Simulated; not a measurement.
# I2N2Ca4, PBE: a self-consistent calculation at fixed positions

Program: an electronic-structure code (development build), plane waves with its own PAW datasets. The cell is a slab in vacuum. It was generated, and needn't be a real material.

## Input

Lengths are in Å, energies in eV and positions fractional. Keys for the starting density, mixing and convergence are left out.

```yaml
crystal:
  lattice:
    - [3.805261, 0.0, 0.0]
    - [0.089581, 21.456684, 0.0]
    - [0.0, 0.0, 14.651523]
  atoms:
    - { symbol: I, position: [0.563185, 0.761944, 0.036387] }
    - { symbol: I, position: [0.021453, 0.24502, 0.126402] }
    - { symbol: "N", position: [0.640191, 0.982814, 0.202767] }
    - { symbol: "N", position: [0.527869, 0.497584, 0.178127] }
    - { symbol: Ca, position: [0.61467, 0.076969, 0.04771] }
    - { symbol: Ca, position: [0.055882, 0.591627, 0.115243] }
    - { symbol: Ca, position: [0.655263, 0.412247, 0.029863] }
    - { symbol: Ca, position: [0.009913, 0.907248, 0.122614] }
kpoints:
  mp_grid: { grid: [5, 1, 1], shift: [0.0, 0.0, 0.0] }
magnetization:
  spin_polarized: false
scf:
  occupations: { method: fermi_dirac }
  lower_state_search: "off"
hamiltonian:
  pseudopotentials: { kind: paw }
  xc: pbe
basis:
  ecutwfc: 420
```

## Result

- Free energy: -23055.3486 eV per cell, -2881.9186 eV per atom (its zero depends on the PAW datasets)
- Energy extrapolated to zero smearing: -23055.1975 eV per cell
- Valence electrons: 84
- k-points at the start of the run: 3
- Spin: not polarised

Electrons near each atom are the smooth valence density's integral over a sphere (radii in Å: I 1.40, N 1.02, Ca 1.40). The spheres may overlap, only waves up to 11 Å⁻¹ are summed, and the values aren't ionic charges.

| Atom | Electrons |
|---|---|
| I 1 | 15.05 |
| I 2 | 15.00 |
| N 3 | 4.28 |
| N 4 | 4.24 |
| Ca 5 | 8.23 |
| Ca 6 | 8.23 |
| Ca 7 | 8.24 |
| Ca 8 | 8.31 |

Long-wave Fourier components of the smooth valence density, as the integral over the cell of the density times exp(-iG·r), in electrons:

| h k l | d, Å | Re | Im |
|---|---|---|---|
| 0 1 0 | 21.457 | 2.09 | 1.42 |
| 0 0 1 | 14.652 | 63.9 | -42.8 |
| 0 1 1 | 12.100 | -2.36 | 1.09 |
| 0 1 -1 | 12.100 | 3.62 | 5.34 |
| 0 2 0 | 10.728 | -5.61 | 3.43 |
| 0 2 1 | 8.656 | -8.31 | 1.05 |
| 0 2 -1 | 8.656 | -9.66 | 4.19 |
| 0 0 2 | 7.326 | 22.9 | -54.0 |
| 0 3 0 | 7.152 | -3.68 | 1.45 |
| 0 1 2 | 6.933 | -4.11 | 5.54 |
| 0 1 -2 | 6.933 | 1.76 | 8.47 |
| 0 3 1 | 6.427 | 12.1 | -5.93 |
| 0 3 -1 | 6.427 | -19.3 | -8.90 |
| 0 2 2 | 6.050 | -12.4 | 5.91 |

This state isn't known to be the ground state.
